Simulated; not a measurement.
# Au2Ba2S8B2, a composed functional: a self-consistent calculation at fixed positions

Program: an electronic-structure code (development build), plane waves with its own PAW datasets. The cell is a known structure type with other elements put in, at an estimated volume, with no exact symmetry. It was generated, and needn't be a real material.

## Input

Lengths are in Å, energies in eV and positions fractional. Keys for the starting density, mixing and convergence are left out.

```yaml
crystal:
  lattice:
    - [-0.00825625, 5.94987632, 0.06661837]
    - [7.37057754, -2.98484458, 0.10504508]
    - [1.3578161, -0.08098996, -6.9371366]
  atoms:
    - { symbol: Au, position: [0.4422, 0.910037, 0.245914] }
    - { symbol: Au, position: [0.559478, 0.10041, 0.763626] }
    - { symbol: Ba, position: [0.819124, 0.634314, 0.703732] }
    - { symbol: Ba, position: [0.187815, 0.373862, 0.312244] }
    - { symbol: S, position: [0.33563, 0.679095, 0.550899] }
    - { symbol: S, position: [0.658452, 0.317998, 0.46348] }
    - { symbol: S, position: [0.982624, 0.930638, 0.32611] }
    - { symbol: S, position: [0.023834, 0.074329, 0.678333] }
    - { symbol: S, position: [0.59947, 0.71261, 0.057812] }
    - { symbol: S, position: [0.886554, 0.270896, 0.939672] }
    - { symbol: S, position: [0.406475, 0.283433, 0.938998] }
    - { symbol: S, position: [0.124372, 0.732753, 0.069893] }
    - { symbol: B, position: [0.884123, 0.791633, 0.154162] }
    - { symbol: B, position: [0.104657, 0.190628, 0.858232] }
kpoints:
  mp_grid: { grid: [3, 3, 3], shift: [0.5, 0.0, 0.5] }
magnetization:
  spin_polarized: false
scf:
  occupations: { method: fermi_dirac }
  lower_state_search: "off"
hamiltonian:
  pseudopotentials: { kind: paw }
  xc: { exchange: { rpbe: 0.75, rpw86: 0.25 }, correlation: vwn5 }
basis:
  ecutwfc: 420
```

## Result

- Free energy: -46348.7231 eV per cell, -3310.6231 eV per atom (its zero depends on the PAW datasets)
- Energy extrapolated to zero smearing: -46348.5831 eV per cell
- Valence electrons: 112
- k-points at the start of the run: 14
- Spin: not polarised

Electrons near each atom are the smooth valence density's integral over a sphere (radii in Å: Au 1.40, Ba 1.40, S 1.32, B 1.15). The spheres may overlap, only waves up to 11 Å⁻¹ are summed, and the values aren't ionic charges.

| Atom | Electrons |
|---|---|
| Au 1 | 17.72 |
| Au 2 | 17.79 |
| Ba 3 | 7.41 |
| Ba 4 | 7.41 |
| S 5 | 5.31 |
| S 6 | 5.33 |
| S 7 | 5.59 |
| S 8 | 5.69 |
| S 9 | 5.62 |
| S 10 | 5.63 |
| S 11 | 5.58 |
| S 12 | 5.62 |
| B 13 | 3.65 |
| B 14 | 3.72 |

Long-wave Fourier components of the smooth valence density, as its integral over the cell times exp(-iG·r), in electrons:

| h k l | d, Å | Re | Im |
|---|---|---|---|
| 0 1 0 | 7.256 | 20.6 | -0.75 |
| 0 0 1 | 6.960 | 3.94 | 0.42 |
| 0 1 1 | 5.525 | 23.3 | -0.81 |
| 1 0 0 | 5.507 | -17.7 | -0.21 |
| 1 -1 0 | 5.501 | -18.6 | -1.05 |
| 0 1 -1 | 4.637 | -17.1 | 0.34 |
| 1 -1 -1 | 4.511 | -11.0 | -0.91 |
| 1 0 1 | 4.416 | -17.5 | 1.05 |
| 1 0 -1 | 4.227 | 14.4 | 0.79 |
| 1 -1 1 | 4.145 | 9.98 | -0.10 |
| 1 1 0 | 3.756 | -11.2 | 0.70 |
| 1 -2 0 | 3.750 | -16.4 | -1.39 |
| 0 2 0 | 3.628 | -6.78 | -1.15 |
| 1 -2 -1 | 3.528 | -17.1 | -2.09 |

This state isn't known to be the ground state.
